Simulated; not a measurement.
# BrBi2O4Yb, PBE: a self-consistent calculation at fixed positions

Program: an electronic-structure code (development build), plane waves with its own PAW datasets. The cell is disordered. It was generated, and needn't be a real material.

## Input

Lengths are in Å, energies in eV and positions fractional. Keys for the starting density, mixing and convergence are left out.

```yaml
crystal:
  lattice:
    - [4.449904, 0.283831, -1.42858]
    - [0.10277, 5.298511, 0.043718]
    - [1.352512, -0.59616, 5.784843]
  atoms:
    - { symbol: Br, position: [0.981178, 0.608544, 0.722055] }
    - { symbol: Bi, position: [0.617186, 0.049121, 0.912462] }
    - { symbol: Bi, position: [0.692693, 0.988621, 0.413349] }
    - { symbol: O, position: [0.355299, 0.301926, 0.612015] }
    - { symbol: O, position: [0.672268, 0.515542, 0.980358] }
    - { symbol: O, position: [0.208272, 0.064857, 0.156313] }
    - { symbol: O, position: [0.470168, 0.641755, 0.707107] }
    - { symbol: Yb, position: [0.205331, 0.572489, 0.238826] }
kpoints:
  mp_grid: { grid: [4, 4, 3], shift: [0.0, 0.0, 0.0] }
magnetization:
  spin_polarized: false
scf:
  occupations: { method: fermi_dirac }
  lower_state_search: "off"
hamiltonian:
  pseudopotentials: { kind: paw }
  xc: pbe
basis:
  ecutwfc: 420
```

## Result

- Free energy: -43632.9644 eV per cell, -5454.1205 eV per atom (its zero depends on the PAW datasets)
- Energy extrapolated to zero smearing: -43632.8416 eV per cell
- Valence electrons: 85
- k-points at the start of the run: 26
- Spin: not polarised

Electrons near each atom are the smooth valence density's integral over a sphere (radii in Å: Br 1.40, Bi 1.40, O 0.95, Yb 1.40). The spheres may overlap, only waves up to 11 Å⁻¹ are summed, and the values aren't ionic charges.

| Atom | Electrons |
|---|---|
| Br 1 | 6.05 |
| Bi 2 | 12.63 |
| Bi 3 | 12.72 |
| O 4 | 5.42 |
| O 5 | 5.45 |
| O 6 | 5.46 |
| O 7 | 5.38 |
| Yb 8 | 21.85 |

Long-wave Fourier components of the smooth valence density, as its integral over the cell times exp(-iG·r), in electrons:

| h k l | d, Å | Re | Im |
|---|---|---|---|
| 0 0 1 | 5.929 | 3.39 | -10.7 |
| 0 1 0 | 5.267 | -5.17 | 6.97 |
| 1 0 0 | 4.653 | -11.4 | -6.48 |
| 0 1 -1 | 4.107 | -6.68 | -5.98 |
| 1 0 -1 | 3.812 | 16.5 | 12.7 |
| 0 1 1 | 3.787 | 3.80 | 3.88 |
| 1 1 0 | 3.614 | -6.42 | 27.7 |
| 1 0 1 | 3.526 | -18.7 | -9.60 |
| 1 -1 0 | 3.373 | -12.2 | 17.4 |
| 1 1 -1 | 3.262 | -9.72 | -4.94 |
| 0 0 2 | 2.964 | -11.9 | 0.77 |
| 1 -1 -1 | 2.939 | -15.3 | -16.9 |
| 1 1 1 | 2.936 | 14.2 | -10.9 |
| 1 -1 1 | 2.924 | 6.57 | 1.25 |

This state isn't known to be the ground state.
